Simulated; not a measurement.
# Ag2Be4, PBE0: a self-consistent calculation at fixed positions

Program: an electronic-structure code (development build), plane waves with its own PAW datasets. The cell is strained, with displaced atoms. It was generated, and needn't be a real material.

## Input

Lengths are in Å, energies in eV and positions fractional. Keys for the starting density, mixing and convergence are left out.

```yaml
crystal:
  lattice:
    - [0.111387, 3.189134, 3.261017]
    - [3.246047, 0.017896, 3.354509]
    - [3.143085, 3.179663, 0.120858]
  atoms:
    - { symbol: Ag, position: [0.019459, 0.988757, 0.982431] }
    - { symbol: Ag, position: [0.253732, 0.240119, 0.255751] }
    - { symbol: Be, position: [0.626053, 0.623758, 0.619984] }
    - { symbol: Be, position: [0.136949, 0.630689, 0.617579] }
    - { symbol: Be, position: [0.623062, 0.62787, 0.121849] }
    - { symbol: Be, position: [0.616804, 0.123753, 0.64526] }
kpoints:
  mp_grid: { grid: [3, 3, 3], shift: [0, 0, 0] }
magnetization:
  spin_polarized: false
scf:
  occupations: { method: methfessel_paxton, width: 0.2743 }
hamiltonian:
  pseudopotentials: { kind: paw }
  xc: pbe0
basis:
  ecutwfc: 420
```

## Result

The hybrid ran on the mesh above. Its free energy and density were then corrected to a 5×5×5 mesh, by adding the change that a PBE run showed between the two meshes.

- Free energy: -15557.6586 eV per cell, -2592.9431 eV per atom (its zero depends on the PAW datasets)
- Valence electrons: 46
- k-points at the start of the run: 14
- Spin: not polarised

Electrons near each atom are the smooth valence density's integral over a sphere (radii in Å: Ag 1.40, Be 1.31). The spheres may overlap, only waves up to 11 Å⁻¹ are summed, and the values aren't ionic charges.

| Atom | Electrons |
|---|---|
| Ag 1 | 18.37 |
| Ag 2 | 18.38 |
| Be 3 | 2.12 |
| Be 4 | 2.14 |
| Be 5 | 2.14 |
| Be 6 | 2.11 |

Long-wave Fourier components of the smooth valence density, as its integral over the cell times exp(-iG·r), in electrons:

| h k l | d, Å | Re | Im |
|---|---|---|---|
| 1 1 1 | 3.774 | 13.0 | 14.1 |
| 0 1 0 | 3.746 | 14.0 | -12.0 |
| 1 0 0 | 3.603 | 12.4 | -14.7 |
| 0 0 1 | 3.589 | 12.3 | -11.3 |
| 1 1 0 | 3.242 | 0.03 | -1.21 |
| 1 0 1 | 3.175 | -0.01 | 0.65 |
| 0 1 1 | 3.134 | -0.08 | 2.01 |
| 1 2 1 | 2.333 | 20.1 | 1.92 |
| 2 1 1 | 2.278 | 19.7 | -0.81 |
| 0 1 -1 | 2.259 | 19.4 | 0.53 |
| 1 1 2 | 2.233 | 19.1 | 1.23 |
| 1 -1 0 | 2.228 | 19.0 | -2.63 |
| 1 0 -1 | 2.181 | 18.5 | -1.99 |
| 2 2 1 | 1.988 | 8.58 | -8.18 |

This state isn't known to be the ground state.
